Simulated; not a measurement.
# Li4Co2Sn2S7, a composed functional: a self-consistent calculation at fixed positions

Program: an electronic-structure code (development build), plane waves with its own PAW datasets. The cell is a crystal's, with a point defect. It was generated, and needn't be a real material.

## Input

Lengths are in Å, energies in eV and positions fractional. Keys for the starting density, mixing and convergence are left out.

```yaml
crystal:
  lattice:
    - [6.249804, -0.059417, 0.07252]
    - [-0.062932, 6.567275, 0.044999]
    - [0.092415, 0.053168, 7.812305]
  atoms:
    - { symbol: Li, position: [0.325257, 0.185594, 0.480489] }
    - { symbol: Li, position: [0.796592, 0.834467, 0.954358] }
    - { symbol: Li, position: [0.269583, 0.668605, 0.179971] }
    - { symbol: Li, position: [0.827081, 0.295764, 0.716135] }
    - { symbol: Co, position: [0.789842, 0.329066, 0.217764] }
    - { symbol: Co, position: [0.292691, 0.696147, 0.717629] }
    - { symbol: Sn, position: [0.314615, 0.211642, 0.968891] }
    - { symbol: Sn, position: [0.814369, 0.831555, 0.470936] }
    - { symbol: S, position: [0.446356, 0.354447, 0.208799] }
    - { symbol: S, position: [0.928863, 0.181813, 0.966759] }
    - { symbol: S, position: [0.46579, 0.81487, 0.461261] }
    - { symbol: S, position: [0.418001, 0.853722, 0.962889] }
    - { symbol: S, position: [0.954348, 0.175069, 0.485225] }
    - { symbol: S, position: [0.451313, 0.302531, 0.697295] }
    - { symbol: S, position: [0.966833, 0.727639, 0.237542] }
kpoints:
  mp_grid: { grid: [3, 3, 3], shift: [0.0, 0.5, 0.5] }
magnetization:
  spin_polarized: false
scf:
  occupations: { method: fermi_dirac }
  lower_state_search: "off"
hamiltonian:
  pseudopotentials: { kind: paw }
  xc: { exchange: r2scan, correlation: pbe }
basis:
  ecutwfc: 500
```

## Result

- Free energy: -29505.1892 eV per cell, -1967.0126 eV per atom (its zero depends on the PAW datasets)
- Energy extrapolated to zero smearing: -29504.9571 eV per cell
- Valence electrons: 116
- k-points at the start of the run: 14
- Spin: not polarised

Electrons near each atom are the smooth valence density's integral over a sphere (radii in Å: Li 1.40, Co 1.39, Sn 1.40, S 1.32). The spheres may overlap, only waves up to 11 Å⁻¹ are summed, and the values aren't ionic charges.

| Atom | Electrons |
|---|---|
| Li 1 | 3.24 |
| Li 2 | 2.66 |
| Li 3 | 3.46 |
| Li 4 | 3.25 |
| Co 5 | 16.31 |
| Co 6 | 16.08 |
| Sn 7 | 12.44 |
| Sn 8 | 12.64 |
| S 9 | 5.58 |
| S 10 | 5.45 |
| S 11 | 5.52 |
| S 12 | 5.45 |
| S 13 | 5.45 |
| S 14 | 5.46 |
| S 15 | 5.60 |

Long-wave Fourier components of the smooth valence density, as its integral over the cell times exp(-iG·r), in electrons:

| h k l | d, Å | Re | Im |
|---|---|---|---|
| 0 0 1 | 7.810 | 0.28 | -4.18 |
| 0 1 0 | 6.566 | 0.61 | -4.83 |
| 1 0 0 | 6.248 | -4.40 | -2.11 |
| 0 1 1 | 5.061 | -16.7 | -15.1 |
| 0 1 -1 | 4.992 | 10.9 | -24.4 |
| 1 0 1 | 4.936 | 22.9 | -23.0 |
| 1 0 -1 | 4.824 | -32.5 | -0.17 |
| 1 -1 0 | 4.570 | -6.96 | 3.75 |
| 1 1 0 | 4.483 | 13.3 | 0.19 |
| 1 -1 1 | 3.958 | -16.5 | -7.76 |
| 1 1 1 | 3.933 | -6.00 | -2.91 |
| 1 -1 -1 | 3.932 | 8.43 | -8.12 |
| 0 0 2 | 3.905 | -3.27 | -4.12 |
| 1 1 -1 | 3.844 | 1.42 | -8.98 |

This state isn't known to be the ground state.
